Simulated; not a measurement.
# Mg4Cd3Ca2, r2SCAN: a self-consistent calculation at fixed positions

Program: an electronic-structure code (development build), plane waves with its own PAW datasets. The cell is a crystal's, with a point defect. It was generated, and needn't be a real material.

## Input

Lengths are in Å, energies in eV and positions fractional. Keys for the starting density, mixing and convergence are left out.

```yaml
crystal:
  lattice:
    - [6.492167, 3.92848, -0.210681]
    - [-2.174542, 3.946643, 0.02998]
    - [1.963434, 3.880969, 6.984025]
  atoms:
    - { symbol: Mg, position: [0.357132, 0.689392, 0.622241] }
    - { symbol: Mg, position: [0.848735, 0.186392, 0.63345] }
    - { symbol: Mg, position: [0.148869, 0.811989, 0.368521] }
    - { symbol: Mg, position: [0.645508, 0.312776, 0.370084] }
    - { symbol: Cd, position: [0.043511, 0.362262, 0.248651] }
    - { symbol: Cd, position: [0.454096, 0.120485, 0.760807] }
    - { symbol: Cd, position: [0.9583, 0.638154, 0.747979] }
    - { symbol: Ca, position: [0.993747, 0.992107, 0.006281] }
    - { symbol: Ca, position: [0.492199, 0.50245, 0.998138] }
kpoints:
  mp_grid: { grid: [3, 4, 3], shift: [0.0, 0.5, 0.5] }
magnetization:
  spin_polarized: false
scf:
  occupations: { method: fermi_dirac }
  lower_state_search: "off"
hamiltonian:
  pseudopotentials: { kind: paw }
  xc: r2scan
basis:
  ecutwfc: 500
```

## Result

- Free energy: -36152.4084 eV per cell, -4016.9343 eV per atom (its zero depends on the PAW datasets)
- Energy extrapolated to zero smearing: -36152.3187 eV per cell
- Valence electrons: 120
- k-points at the start of the run: 18
- Spin: not polarised

Electrons near each atom are the smooth valence density's integral over a sphere (radii in Å: Mg 1.40, Cd 1.40, Ca 1.40). The spheres may overlap, only waves up to 11 Å⁻¹ are summed, and the values aren't ionic charges.

| Atom | Electrons |
|---|---|
| Mg 1 | 8.94 |
| Mg 2 | 9.04 |
| Mg 3 | 8.98 |
| Mg 4 | 8.86 |
| Cd 5 | 18.96 |
| Cd 6 | 18.95 |
| Cd 7 | 18.94 |
| Ca 8 | 8.39 |
| Ca 9 | 8.38 |

Long-wave Fourier components of the smooth valence density, as its integral over the cell times exp(-iG·r), in electrons:

| h k l | d, Å | Re | Im |
|---|---|---|---|
| 0 0 1 | 7.066 | -6.74 | 18.0 |
| 1 0 0 | 6.836 | 17.3 | -5.36 |
| 1 0 1 | 6.524 | -5.74 | -18.1 |
| 0 1 1 | 4.309 | -12.3 | 10.8 |
| 0 1 0 | 4.271 | -9.10 | -10.6 |
| 1 0 -1 | 4.104 | 4.08 | 15.2 |
| 1 1 1 | 3.942 | -27.4 | -13.0 |
| 1 0 2 | 3.903 | -15.1 | 0.52 |
| 1 -1 0 | 3.802 | -23.4 | -12.9 |
| 2 0 1 | 3.787 | -26.0 | 14.3 |
| 0 0 2 | 3.533 | -33.4 | 1.07 |
| 1 1 0 | 3.466 | 3.94 | 7.47 |
| 1 1 2 | 3.419 | 39.2 | -7.66 |
| 2 0 0 | 3.418 | 41.2 | 8.74 |

This state isn't known to be the ground state.
